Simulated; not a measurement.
# Y4Si4O14, r2SCAN: a self-consistent calculation at fixed positions

Program: an electronic-structure code (development build), plane waves with its own PAW datasets. The cell is a slab in vacuum. It was generated, and needn't be a real material.

## Input

Lengths are in Å, energies in eV and positions fractional. Keys for the starting density, mixing and convergence are left out.

```yaml
crystal:
  lattice:
    - [5.538168, 0.0, 0.0]
    - [-1.360727, 5.510219, 0.0]
    - [0.0, 0.0, 16.956025]
  atoms:
    - { symbol: "Y", position: [0.327163, 0.699716, 0.030135] }
    - { symbol: "Y", position: [0.444811, 0.924068, 0.311724] }
    - { symbol: "Y", position: [0.685373, 0.331827, 0.022999] }
    - { symbol: "Y", position: [0.81421, 0.485276, 0.30068] }
    - { symbol: Si, position: [0.305726, 0.33542, 0.180752] }
    - { symbol: Si, position: [0.456873, 0.516379, 0.463033] }
    - { symbol: Si, position: [0.86479, 0.910739, 0.149028] }
    - { symbol: Si, position: [0.986997, 0.029924, 0.410927] }
    - { symbol: O, position: [0.066729, 0.109272, 0.162787] }
    - { symbol: O, position: [0.236767, 0.306703, 0.447267] }
    - { symbol: O, position: [0.446773, 0.42838, 0.109564] }
    - { symbol: O, position: [0.567185, 0.609578, 0.387479] }
    - { symbol: O, position: [0.717724, 0.755681, 0.215024] }
    - { symbol: O, position: [0.885514, 0.92063, 0.496121] }
    - { symbol: O, position: [0.503768, 0.232328, 0.243583] }
    - { symbol: O, position: [0.658926, 0.427656, 0.507062] }
    - { symbol: O, position: [0.951278, 0.67838, 0.089705] }
    - { symbol: O, position: [0.106944, 0.846191, 0.356055] }
    - { symbol: O, position: [0.651568, 0.962167, 0.103042] }
    - { symbol: O, position: [0.783065, 0.145366, 0.355206] }
    - { symbol: O, position: [0.243745, 0.52136, 0.245763] }
    - { symbol: O, position: [0.331382, 0.700473, 0.524437] }
kpoints:
  mp_grid: { grid: [4, 3, 1], shift: [0.5, 0.5, 0.0] }
magnetization:
  spin_polarized: false
scf:
  occupations: { method: fermi_dirac, width: 0.1312 }
  lower_state_search: "off"
hamiltonian:
  pseudopotentials: { kind: paw }
  xc: r2scan
basis:
  ecutwfc: 500
```

## Result

- Free energy: -25968.5659 eV per cell, -1180.3894 eV per atom (its zero depends on the PAW datasets)
- Energy extrapolated to zero smearing: -25968.2170 eV per cell
- Valence electrons: 144
- k-points at the start of the run: 6
- Spin: not polarised

Electrons near each atom are the smooth valence density's integral over a sphere (radii in Å: Y 1.40, Si 1.40, O 0.95). The spheres may overlap, only waves up to 11 Å⁻¹ are summed, and the values aren't ionic charges.

| Atom | Electrons |
|---|---|
| Y 1 | 8.77 |
| Y 2 | 9.29 |
| Y 3 | 8.78 |
| Y 4 | 8.98 |
| Si 5 | 7.70 |
| Si 6 | 8.81 |
| Si 7 | 8.99 |
| Si 8 | 5.87 |
| O 9 | 6.18 |
| O 10 | 5.89 |
| O 11 | 6.05 |
| O 12 | 6.02 |
| O 13 | 5.96 |
| O 14 | 5.59 |
| O 15 | 5.92 |
| O 16 | 5.65 |
| O 17 | 5.73 |
| O 18 | 5.93 |
| O 19 | 5.95 |
| O 20 | 5.90 |
| O 21 | 5.83 |
| O 22 | 5.44 |

Long-wave Fourier components of the smooth valence density, as its integral over the cell times exp(-iG·r), in electrons:

| h k l | d, Å | Re | Im |
|---|---|---|---|
| 0 0 1 | 16.956 | -5.99 | -80.3 |
| 0 0 2 | 8.478 | 10.2 | -1.84 |
| 0 0 3 | 5.652 | 1.06 | -15.7 |
| 0 1 0 | 5.510 | -10.8 | 7.93 |
| 1 0 0 | 5.377 | -16.1 | 8.53 |
| 0 1 1 | 5.240 | -0.19 | -0.48 |
| 0 1 -1 | 5.240 | -4.18 | -2.17 |
| 1 0 1 | 5.125 | 3.39 | 8.46 |
| 1 0 -1 | 5.125 | -8.69 | -5.10 |
| 0 1 2 | 4.620 | -6.63 | 6.44 |
| 0 1 -2 | 4.620 | -10.2 | 1.61 |
| 1 0 2 | 4.540 | -3.24 | -0.08 |
| 1 0 -2 | 4.540 | -2.46 | -1.49 |
| 1 -1 0 | 4.413 | 7.38 | 0.08 |

This state isn't known to be the ground state.
